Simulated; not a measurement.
# Sm3NIn, r2SCAN +U: a self-consistent calculation at fixed positions

Program: an electronic-structure code (development build), plane waves with its own PAW datasets. The cell matches entry 1533892 of the Crystallography Open Database, at 1.000 times its volume per atom.

## Input

Lengths are in Å, energies in eV and positions fractional. Keys for the starting density, mixing and convergence are left out.

```yaml
crystal:
  lattice:
    - [4.90717051, 0.0, 0.0]
    - [0.0, 4.90717051, 0.0]
    - [0.0, 0.0, 4.90717051]
  atoms:
    - { symbol: Sm, position: [0.5, 0.5, 0.0] }
    - { symbol: Sm, position: [0.0, 0.5, 0.5] }
    - { symbol: Sm, position: [0.5, 0.0, 0.5] }
    - { symbol: "N", position: [0.5, 0.5, 0.5] }
    - { symbol: In, position: [0.0, 0.0, 0.0] }
kpoints:
  mp_grid: { grid: [4, 4, 4], shift: [0.5, 0.5, 0.5] }
magnetization:
  spin_polarized: true
scf:
  occupations: { method: fermi_dirac }
hamiltonian:
  pseudopotentials: { kind: paw }
  xc: r2scan
  hubbard:
    projectors: all-electron-ortho-atomic
    sites: [{ species: Sm, l: f, u_eff: 6.55 }]
basis:
  ecutwfc: 500
```

## Result

- Free energy: -30773.2402 eV per cell, -6154.6480 eV per atom (its zero depends on the PAW datasets)
- Energy extrapolated to zero smearing: -30773.2134 eV per cell
- Valence electrons: 66
- k-points at the start of the run: 32 (the crystal's symmetry wasn't imposed)
- Spin: collinear
- Total spin moment of the cell: about 15.8 μB

Electrons near each atom are the smooth valence density's integral over a sphere (radii in Å: Sm 1.40, N 1.02, In 1.40). The spheres may overlap, only waves up to 11 Å⁻¹ are summed, and the values aren't ionic charges. The spin moments are the program's own, from other spheres that don't overlap.

| Atom | Electrons | Spin moment, μB |
|---|---|---|
| Sm 1 | 13.65 | 5.03 |
| Sm 2 | 13.65 | 5.03 |
| Sm 3 | 13.65 | 5.03 |
| N 4 | 4.90 | -0.16 |
| In 5 | 11.56 | -0.17 |

Long-wave Fourier components of the smooth valence density, as its integral over the cell times exp(-iG·r), in electrons:

| h k l | d, Å | Re | Im |
|---|---|---|---|
| 0 0 1 | 4.907 | -6.13 | 0.00 |
| 0 1 0 | 4.907 | -6.13 | 0.00 |
| 1 0 0 | 4.907 | -6.13 | 0.00 |
| 0 1 1 | 3.470 | 2.72 | 0.00 |
| 0 1 -1 | 3.470 | 2.73 | 0.00 |
| 1 0 1 | 3.470 | 2.72 | 0.00 |
| 1 0 -1 | 3.470 | 2.73 | 0.00 |
| 1 1 0 | 3.470 | 2.72 | 0.00 |
| 1 -1 0 | 3.470 | 2.73 | 0.00 |
| 1 1 1 | 2.833 | 27.9 | 0.00 |
| 1 1 -1 | 2.833 | 27.9 | 0.00 |
| 1 -1 1 | 2.833 | 27.9 | 0.00 |
| 1 -1 -1 | 2.833 | 27.9 | 0.00 |
| 0 0 2 | 2.454 | 29.6 | 0.00 |

This state isn't known to be the ground state. An open f shell has many self-consistent states, and a run often ends in a higher one.
